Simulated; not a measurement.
# Ga2Ca4, PBE: a self-consistent calculation at fixed positions

Program: an electronic-structure code (development build), plane waves with its own PAW datasets. The cell is a known structure type with other elements put in, then strained and with its atoms displaced. It was generated, and needn't be a real material.

## Input

Lengths are in Å, energies in eV and positions fractional. Keys for the starting density, mixing and convergence are left out.

```yaml
crystal:
  lattice:
    - [-0.084434, 4.674576, 0.09464]
    - [4.607805, -0.084434, 0.024109]
    - [2.21956, 2.129704, -7.848545]
  atoms:
    - { symbol: Ga, position: [0.122261, 0.156212, 0.700776] }
    - { symbol: Ca, position: [0.72777, 0.672568, 0.652121] }
    - { symbol: Ca, position: [0.367184, 0.345984, 0.347121] }
    - { symbol: Ca, position: [0.517339, 0.010423, 0.998526] }
    - { symbol: Ca, position: [0.000811, 0.555984, 0.991657] }
    - { symbol: Ga, position: [0.831163, 0.855583, 0.291037] }
kpoints:
  mp_grid: { grid: [4, 4, 3], shift: [0.0, 0.5, 0.5] }
magnetization:
  spin_polarized: false
scf:
  occupations: { method: fermi_dirac, width: 0.0797 }
  lower_state_search: "off"
hamiltonian:
  pseudopotentials: { kind: paw }
  xc: pbe
basis:
  ecutwfc: 420
```

## Result

- Free energy: -14833.8953 eV per cell, -2472.3159 eV per atom (its zero depends on the PAW datasets)
- Energy extrapolated to zero smearing: -14833.7969 eV per cell
- Valence electrons: 66
- k-points at the start of the run: 24
- Spin: not polarised

Electrons near each atom are the smooth valence density's integral over a sphere (radii in Å: Ga 1.40, Ca 1.40). The spheres may overlap, only waves up to 11 Å⁻¹ are summed, and the values aren't ionic charges.

| Atom | Electrons |
|---|---|
| Ga 1 | 11.91 |
| Ca 2 | 8.45 |
| Ca 3 | 8.43 |
| Ca 4 | 8.51 |
| Ca 5 | 8.52 |
| Ga 6 | 11.89 |

Long-wave Fourier components of the smooth valence density, as its integral over the cell times exp(-iG·r), in electrons:

| h k l | d, Å | Re | Im |
|---|---|---|---|
| 0 0 1 | 7.903 | 0.73 | 0.36 |
| 1 0 0 | 4.529 | 7.29 | 4.58 |
| 0 1 0 | 4.435 | 5.63 | 2.03 |
| 1 0 1 | 4.428 | 5.74 | 5.43 |
| 0 1 1 | 4.408 | 7.81 | 1.93 |
| 0 0 2 | 3.951 | -8.50 | -0.10 |
| 1 0 -1 | 3.568 | -6.38 | -5.55 |
| 0 1 -1 | 3.488 | -5.53 | 2.38 |
| 0 1 2 | 3.447 | -5.82 | 0.29 |
| 1 0 2 | 3.425 | -6.16 | -5.98 |
| 1 -1 0 | 3.341 | 18.9 | -1.11 |
| 1 1 1 | 3.220 | 18.3 | 1.22 |
| 1 -1 -1 | 3.101 | -23.0 | -0.29 |
| 1 -1 1 | 3.054 | -21.6 | -1.90 |

This state isn't known to be the ground state.
